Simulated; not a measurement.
# Cu2Sc2O4, r2SCAN +U: a self-consistent calculation at fixed positions

Program: an electronic-structure code (development build), plane waves with its own PAW datasets. The cell matches entry 4000159 of the Crystallography Open Database, at 1.044 times its volume per atom.

## Input

Lengths are in Å, energies in eV and positions fractional. Keys for the starting density, mixing and convergence are left out.

```yaml
crystal:
  lattice:
    - [3.2628748, 0.0, 0.0]
    - [-1.6314374, 2.8257283, 0.0]
    - [0.0, 0.0, 11.57182341]
  atoms:
    - { symbol: Cu, position: [0.3333, 0.6667, 0.25] }
    - { symbol: Cu, position: [0.6666, 0.3333, 0.75] }
    - { symbol: Sc, position: [0.0, 0.0, 0.0] }
    - { symbol: Sc, position: [0.0, 0.0, 0.5] }
    - { symbol: O, position: [0.3333, 0.6667, 0.08945] }
    - { symbol: O, position: [0.6666, 0.3333, 0.58945] }
    - { symbol: O, position: [0.3333, 0.6667, 0.41055] }
    - { symbol: O, position: [0.6667, 0.3334, 0.91055] }
kpoints:
  mp_grid: { grid: [6, 6, 2], shift: [0.0, 0.0, 0.0] }
magnetization:
  spin_polarized: false
scf:
  occupations: { method: fermi_dirac }
hamiltonian:
  pseudopotentials: { kind: paw }
  xc: r2scan
  hubbard:
    projectors: all-electron-ortho-atomic
    sites: [{ species: Cu, l: d, u_eff: 1.58 }]
basis:
  ecutwfc: 500
```

## Result

- Free energy: -19827.8001 eV per cell, -2478.4750 eV per atom (its zero depends on the PAW datasets)
- Energy extrapolated to zero smearing: -19827.8001 eV per cell
- Valence electrons: 84
- k-points at the start of the run: 40
- Spin: not polarised

Electrons near each atom are the smooth valence density's integral over a sphere (radii in Å: Cu 1.40, Sc 1.40, O 0.95). The spheres may overlap, only waves up to 11 Å⁻¹ are summed, and the values aren't ionic charges.

| Atom | Electrons |
|---|---|
| Cu 1 | 18.88 |
| Cu 2 | 18.88 |
| Sc 3 | 9.80 |
| Sc 4 | 9.80 |
| O 5 | 5.77 |
| O 6 | 5.77 |
| O 7 | 5.77 |
| O 8 | 5.77 |

Eigenvalues of the Hubbard occupation matrices (for one spin):

- Cu 1 3d: 0.86 0.99 0.99 1.00 1.00
- Cu 2 3d: 0.86 0.99 0.99 1.00 1.00

Long-wave Fourier components of the smooth valence density, as its integral over the cell times exp(-iG·r), in electrons:

| h k l | d, Å | Re | Im |
|---|---|---|---|
| 0 0 2 | 5.786 | -7.13 | 0.00 |
| 0 0 4 | 2.893 | 29.9 | 0.00 |
| 1 0 0 | 2.826 | -11.0 | -0.01 |
| 1 -1 0 | 2.826 | -11.0 | -0.01 |
| 0 1 0 | 2.826 | -11.0 | 0.00 |
| 1 0 1 | 2.745 | -32.0 | -0.01 |
| 1 0 -1 | 2.745 | 32.0 | 0.01 |
| 1 -1 1 | 2.745 | 32.0 | 0.01 |
| 1 -1 -1 | 2.745 | -32.0 | -0.01 |
| 0 1 1 | 2.745 | 32.0 | 0.00 |
| 0 1 -1 | 2.745 | -32.0 | 0.00 |
| 1 0 2 | 2.539 | 20.7 | 0.01 |
| 1 0 -2 | 2.539 | 20.7 | 0.00 |
| 1 -1 2 | 2.539 | 20.7 | 0.00 |

This state isn't known to be the ground state.
